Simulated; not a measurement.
# GdS2Tl, r2SCAN with spin-orbit coupling: a self-consistent calculation at fixed positions

Program: an electronic-structure code (development build), plane waves with its own PAW datasets. The cell is a known structure type with other elements put in, at an estimated volume. It was generated, and needn't be a real material.

## Input

Lengths are in Å, energies in eV and positions fractional. Keys for the starting density, mixing and convergence are left out.

```yaml
crystal:
  lattice:
    - [1.991503, 3.449381, 0.0]
    - [-1.991503, 3.449381, 0.0]
    - [-1.991503, 1.14979, 7.397471]
  atoms:
    - { symbol: Gd, position: [0.5, 0.0, 0.5], spin: 7, spin_axis: [-0.25708, 0.14842, 0.95492] }
    - { symbol: S, position: [0.232, 0.536, 0.696] }
    - { symbol: S, position: [0.768, 0.464, 0.304] }
    - { symbol: Tl, position: [0.0, 0.0, 0.0] }
kpoints:
  mp_grid: { grid: [5, 6, 3], shift: [0.5, 0.5, 0.5] }
magnetization:
  noncollinear: true
  spin_orbit: true
scf:
  occupations: { method: fermi_dirac }
hamiltonian:
  pseudopotentials: { kind: paw_fr }
  xc: r2scan
basis:
  ecutwfc: 500
```

## Result

- Free energy: -22570.6509 eV per cell, -5642.6627 eV per atom (its zero depends on the PAW datasets)
- Energy extrapolated to zero smearing: -22570.6508 eV per cell
- Valence electrons: 43
- k-points at the start of the run: 45
- Spin: spinor wavefunctions
- Total spin moment of the cell: about (-1.8, 1.0, 6.7) μB

Electrons near each atom are the smooth valence density's integral over a sphere (radii in Å: Gd 1.40, S 1.32, Tl 1.40). The spheres may overlap, only waves up to 11 Å⁻¹ are summed, and the values aren't ionic charges. The spin moments are the program's own, under a smooth weight round each atom that overlaps its neighbours', so an atom can show some of a neighbour's spin and they needn't add up to the total.

| Atom | Electrons | Spin moment (x, y, z), μB |
|---|---|---|
| Gd 1 | 15.72 | -1.72, 0.99, 6.38 |
| S 2 | 5.43 | 0.00, 0.00, -0.01 |
| S 3 | 5.43 | 0.00, 0.00, -0.01 |
| Tl 4 | 11.16 | 0.00, 0.00, 0.00 |

Long-wave Fourier components of the smooth valence density, as its integral over the cell times exp(-iG·r), in electrons:

| h k l | d, Å | Re | Im |
|---|---|---|---|
| 0 0 1 | 7.397 | -8.10 | 0.00 |
| 0 0 2 | 3.699 | 14.9 | 0.00 |
| 0 1 1 | 3.409 | -2.85 | 0.00 |
| 1 0 0 | 3.409 | -2.85 | 0.00 |
| 1 1 0 | 3.409 | -2.85 | 0.00 |
| 0 1 0 | 3.294 | 12.7 | 0.00 |
| 1 0 -1 | 3.294 | 12.7 | 0.00 |
| 1 1 1 | 3.294 | 12.7 | 0.00 |
| 0 1 2 | 2.929 | 21.6 | 0.00 |
| 1 0 1 | 2.929 | 21.6 | 0.00 |
| 1 1 -1 | 2.929 | 21.6 | 0.00 |
| 0 1 -1 | 2.724 | -0.88 | 0.00 |
| 1 0 -2 | 2.724 | -0.89 | 0.00 |
| 1 1 2 | 2.724 | -0.89 | 0.00 |

This state isn't known to be the ground state.
